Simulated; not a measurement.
# Cs4, PBE: a self-consistent calculation at fixed positions

Program: an electronic-structure code (development build), plane waves with its own PAW datasets. The cell is a known structure type with other elements put in, at an estimated volume. It was generated, and needn't be a real material.

## Input

Lengths are in Å, energies in eV and positions fractional. Keys for the starting density, mixing and convergence are left out.

```yaml
crystal:
  lattice:
    - [2.013318, 3.487166, 0.0]
    - [-2.013318, 3.487166, 0.0]
    - [0.0, 0.0, 13.039623]
  atoms:
    - { symbol: Cs, position: [0.0, 0.0, 0.0] }
    - { symbol: Cs, position: [0.0, 0.0, 0.5] }
    - { symbol: Cs, position: [0.33333, 0.33334, 0.75] }
    - { symbol: Cs, position: [0.66666, 0.66667, 0.25] }
kpoints:
  mp_grid: { grid: [5, 5, 2], shift: [0.0, 0.0, 0.0] }
magnetization:
  spin_polarized: false
scf:
  occupations: { method: fermi_dirac }
  lower_state_search: "off"
hamiltonian:
  pseudopotentials: { kind: paw }
  xc: pbe
basis:
  ecutwfc: 420
```

## Result

- Free energy: -22679.9928 eV per cell, -5669.9982 eV per atom (its zero depends on the PAW datasets)
- Energy extrapolated to zero smearing: -22679.8905 eV per cell
- Valence electrons: 36
- k-points at the start of the run: 10
- Spin: not polarised

Electrons near each atom are the smooth valence density's integral over a sphere (radii in Å: Cs 1.40). The spheres may overlap, only waves up to 11 Å⁻¹ are summed, and the values aren't ionic charges.

| Atom | Electrons |
|---|---|
| Cs 1 | 6.71 |
| Cs 2 | 6.71 |
| Cs 3 | 6.71 |
| Cs 4 | 6.71 |

Long-wave Fourier components of the smooth valence density, as its integral over the cell times exp(-iG·r), in electrons:

| h k l | d, Å | Re | Im |
|---|---|---|---|
| 0 1 0 | 3.487 | 3.75 | 0.00 |
| 1 0 0 | 3.487 | 3.75 | 0.00 |
| 1 1 0 | 3.487 | 3.75 | 0.00 |
| 0 1 1 | 3.369 | 6.18 | 0.00 |
| 0 1 -1 | 3.369 | -6.18 | 0.00 |
| 1 0 1 | 3.369 | 6.18 | 0.00 |
| 1 0 -1 | 3.369 | -6.18 | 0.00 |
| 1 1 1 | 3.369 | -6.18 | 0.00 |
| 1 1 -1 | 3.369 | 6.18 | 0.00 |
| 0 0 4 | 3.260 | 13.6 | 0.00 |
| 0 1 2 | 3.075 | 9.29 | 0.00 |
| 0 1 -2 | 3.075 | 9.29 | 0.00 |
| 1 0 2 | 3.075 | 9.29 | 0.00 |
| 1 0 -2 | 3.075 | 9.29 | 0.00 |

This state isn't known to be the ground state.
